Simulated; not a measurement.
# Pr2F4H2, PBE +U: a self-consistent calculation at fixed positions

Program: an electronic-structure code (development build), plane waves with its own PAW datasets. The cell is a known structure type with other elements put in, at an estimated volume. It was generated, and needn't be a real material.

## Input

Lengths are in Å, energies in eV and positions fractional. Keys for the starting density, mixing and convergence are left out.

```yaml
crystal:
  lattice:
    - [0.0, -2.00734072, 3.19799633]
    - [1.28303103, -1.54377854, -3.19799633]
    - [11.11165484, 0.0, 0.0]
  atoms:
    - { symbol: Pr, position: [0.0, 0.0, 0.0], spin: 2.0 }
    - { symbol: Pr, position: [0.0, 0.0, 0.5], spin: 2.0 }
    - { symbol: F, position: [0.5833, 0.1666, 0.12505], spin: 0.0 }
    - { symbol: F, position: [0.5833, 0.1666, 0.62505], spin: 0.0 }
    - { symbol: F, position: [0.4167, 0.8334, 0.37495], spin: 0.0 }
    - { symbol: F, position: [0.4167, 0.8334, 0.87495], spin: 0.0 }
    - { symbol: H, position: [0.5, 0.0, 0.25], spin: 0.0 }
    - { symbol: H, position: [0.5, 0.0, 0.75], spin: 0.0 }
kpoints:
  mp_grid: { grid: [6, 6, 2], shift: [0.0, 0.5, 0.5] }
magnetization:
  spin_polarized: true
scf:
  occupations: { method: fermi_dirac }
hamiltonian:
  pseudopotentials: { kind: paw }
  xc: pbe
  hubbard:
    projectors: all-electron-ortho-atomic
    sites: [{ species: Pr, l: f, u_eff: 5.4 }]
total_charge: -1
basis:
  ecutwfc: 420
```

## Result

- Free energy: -17125.5440 eV per cell, -2140.6930 eV per atom (its zero depends on the PAW datasets)
- Energy extrapolated to zero smearing: -17125.4874 eV per cell
- Valence electrons: 57
- k-points at the start of the run: 36 (the crystal's symmetry wasn't imposed)
- Spin: collinear
- Total spin moment of the cell: about 7.8 μB

Electrons near each atom are the smooth valence density's integral over a sphere (radii in Å: Pr 1.40, F 0.96, H 0.66). The spheres may overlap, only waves up to 11 Å⁻¹ are summed, and the values aren't ionic charges. The spin moments are the program's own, from other spheres that don't overlap.

| Atom | Electrons | Spin moment, μB |
|---|---|---|
| Pr 1 | 10.78 | 2.83 |
| Pr 2 | 10.78 | 2.83 |
| F 3 | 6.76 | 0.03 |
| F 4 | 6.76 | 0.03 |
| F 5 | 6.76 | 0.03 |
| F 6 | 6.76 | 0.03 |
| H 7 | 0.62 | 0.01 |
| H 8 | 0.62 | 0.01 |

Long-wave Fourier components of the smooth valence density, as its integral over the cell times exp(-iG·r), in electrons:

| h k l | d, Å | Re | Im |
|---|---|---|---|
| 0 0 2 | 5.110 | 17.4 | 0.00 |
| 1 0 0 | 3.198 | -7.66 | 0.00 |
| 0 1 2 | 3.198 | -7.65 | 0.00 |
| 1 -1 0 | 3.198 | -7.66 | 0.00 |
| 0 1 0 | 3.008 | 23.6 | 0.00 |
| 1 0 2 | 3.008 | 23.6 | 0.00 |
| 1 -1 -2 | 3.008 | 23.6 | 0.00 |
| 0 0 4 | 2.555 | -9.73 | 0.00 |
| 1 0 -2 | 2.488 | 0.02 | 0.00 |
| 0 1 4 | 2.488 | 0.02 | 0.00 |
| 1 -1 2 | 2.488 | 0.02 | 0.00 |
| 0 1 -2 | 2.237 | 21.9 | 0.00 |
| 1 0 4 | 2.237 | 21.9 | 0.00 |
| 1 -1 -4 | 2.237 | 21.9 | 0.00 |

This state isn't known to be the ground state. An open f shell has many self-consistent states, and a run often ends in a higher one.
